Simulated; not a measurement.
# Na4Cu2, r2SCAN0: a self-consistent calculation at fixed positions

Program: an electronic-structure code (development build), plane waves with its own PAW datasets. The cell is a known structure type with other elements put in, then strained and with its atoms displaced. It was generated, and needn't be a real material.

## Input

Lengths are in Å, energies in eV and positions fractional. Keys for the starting density, mixing and convergence are left out.

```yaml
crystal:
  lattice:
    - [-3.121578, 3.206154, 2.636048]
    - [3.19971, -3.176611, 2.69554]
    - [3.193343, 3.248376, -2.599877]
  atoms:
    - { symbol: Na, position: [0.647386, 0.145875, 0.78517] }
    - { symbol: Na, position: [0.158822, 0.355857, 0.515989] }
    - { symbol: Na, position: [0.357952, 0.877606, 0.176427] }
    - { symbol: Na, position: [0.817662, 0.649342, 0.5272] }
    - { symbol: Cu, position: [0.271907, 0.243698, 0.011329] }
    - { symbol: Cu, position: [0.76378, 0.738745, 0.030621] }
kpoints:
  mp_grid: { grid: [3, 3, 2], shift: [0, 0, 0] }
magnetization:
  spin_polarized: false
scf:
  occupations: { method: fermi_dirac }
hamiltonian:
  pseudopotentials: { kind: paw }
  xc: r2scan0
basis:
  ecutwfc: 500
```

## Result

The hybrid ran on the mesh above. Its free energy and density were then corrected to a 4×4×4 mesh, by adding the change that an r2SCAN run showed between the two meshes.

- Free energy: -19209.0431 eV per cell, -3201.5072 eV per atom (its zero depends on the PAW datasets)
- Valence electrons: 74
- k-points at the start of the run: 10
- Spin: not polarised

Electrons near each atom are the smooth valence density's integral over a sphere (radii in Å: Na 1.40, Cu 1.40). The spheres may overlap, only waves up to 11 Å⁻¹ are summed, and the values aren't ionic charges.

| Atom | Electrons |
|---|---|
| Na 1 | 8.44 |
| Na 2 | 8.42 |
| Na 3 | 8.51 |
| Na 4 | 8.47 |
| Cu 5 | 18.44 |
| Cu 6 | 18.43 |

Long-wave Fourier components of the smooth valence density, as its integral over the cell times exp(-iG·r), in electrons:

| h k l | d, Å | Re | Im |
|---|---|---|---|
| 0 0 1 | 4.591 | 23.5 | -1.76 |
| 1 -1 0 | 4.491 | 24.3 | -5.92 |
| 0 1 0 | 4.153 | 0.38 | -0.62 |
| 1 0 0 | 4.131 | -2.86 | 0.77 |
| 0 1 -1 | 4.088 | -0.14 | 2.02 |
| 1 0 -1 | 4.035 | -1.42 | -2.50 |
| 1 -1 1 | 3.227 | 18.3 | -9.60 |
| 1 -1 -1 | 3.195 | 20.4 | -2.20 |
| 1 1 -1 | 2.665 | -2.87 | -2.27 |
| 1 0 1 | 2.576 | -17.1 | -1.04 |
| 0 1 1 | 2.574 | 19.7 | -0.62 |
| 1 -2 0 | 2.528 | -20.7 | -2.39 |
| 0 1 -2 | 2.527 | -22.8 | 0.58 |
| 1 -2 1 | 2.521 | 15.2 | 1.53 |

This state isn't known to be the ground state.
